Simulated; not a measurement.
# FeDy3Si4, PBE +U: a self-consistent calculation at fixed positions

Program: an electronic-structure code (development build), plane waves with its own PAW datasets. The cell is a known structure type with other elements put in, at an estimated volume. It was generated, and needn't be a real material.

## Input

Lengths are in Å, energies in eV and positions fractional. Keys for the starting density, mixing and convergence are left out.

```yaml
crystal:
  lattice:
    - [0.0, 5.1097866, 0.0]
    - [3.92860521, 0.0, 0.0]
    - [1.9643021, 2.5548933, -7.05274868]
  atoms:
    - { symbol: Fe, position: [0.0, 0.5, 0.0], spin: 4.0 }
    - { symbol: Dy, position: [0.5, 0.0, 0.0], spin: 5.0 }
    - { symbol: Dy, position: [0.81111, 0.81111, 0.37778], spin: 5.0 }
    - { symbol: Dy, position: [0.18889, 0.18889, 0.62222], spin: 5.0 }
    - { symbol: Si, position: [0.4598, 0.6252, 0.7496] }
    - { symbol: Si, position: [0.7906, 0.6252, 0.7496] }
    - { symbol: Si, position: [0.5402, 0.3748, 0.2504] }
    - { symbol: Si, position: [0.2094, 0.3748, 0.2504] }
kpoints:
  mp_grid: { grid: [4, 5, 3], shift: [0.0, 0.0, 0.0] }
magnetization:
  spin_polarized: true
scf:
  occupations: { method: methfessel_paxton, width: 0.012 }
hamiltonian:
  pseudopotentials: { kind: paw }
  xc: pbe
  hubbard: { projectors: atomic, sites: [{ species: Dy, l: f, u_eff: 4.72 }] }
basis:
  ecutwfc: 420
```

## Result

- Free energy: -38831.6456 eV per cell, -4853.9557 eV per atom (its zero depends on the PAW datasets)
- Energy extrapolated to zero smearing: -38831.6456 eV per cell
- Valence electrons: 92
- k-points at the start of the run: 31 (the crystal's symmetry wasn't imposed)
- Spin: collinear
- Total spin moment of the cell: about 13.7 μB

Electrons near each atom are the smooth valence density's integral over a sphere (radii in Å: Fe 1.40, Dy 1.40, Si 1.40). The spheres may overlap, only waves up to 11 Å⁻¹ are summed, and the values aren't ionic charges. The spin moments are the program's own, from other spheres that don't overlap.

| Atom | Electrons | Spin moment, μB |
|---|---|---|
| Fe 1 | 15.64 | -1.93 |
| Dy 2 | 18.04 | 5.06 |
| Dy 3 | 17.97 | 5.06 |
| Dy 4 | 17.97 | 5.06 |
| Si 5 | 4.39 | 0.00 |
| Si 6 | 4.40 | 0.00 |
| Si 7 | 4.39 | 0.00 |
| Si 8 | 4.40 | 0.00 |

Long-wave Fourier components of the smooth valence density, as its integral over the cell times exp(-iG·r), in electrons:

| h k l | d, Å | Re | Im |
|---|---|---|---|
| 0 0 1 | 7.053 | 7.04 | 0.00 |
| 1 0 0 | 4.804 | 6.19 | 0.00 |
| 1 0 1 | 4.804 | 6.19 | 0.00 |
| 0 1 0 | 3.785 | 7.18 | 0.00 |
| 0 1 1 | 3.785 | 7.18 | 0.00 |
| 0 0 2 | 3.526 | 20.7 | 0.00 |
| 1 0 2 | 3.460 | -24.2 | 0.00 |
| 1 0 -1 | 3.460 | -24.2 | 0.00 |
| 1 1 1 | 3.115 | 3.96 | 0.00 |
| 1 -1 0 | 3.115 | 3.95 | 0.00 |
| 0 1 -1 | 3.015 | -18.3 | 0.00 |
| 0 1 2 | 3.015 | -18.3 | 0.00 |
| 1 1 0 | 2.849 | -40.4 | 0.00 |
| 1 -1 1 | 2.849 | -40.3 | 0.00 |

This state isn't known to be the ground state. An open f shell has many self-consistent states, and a run often ends in a higher one.
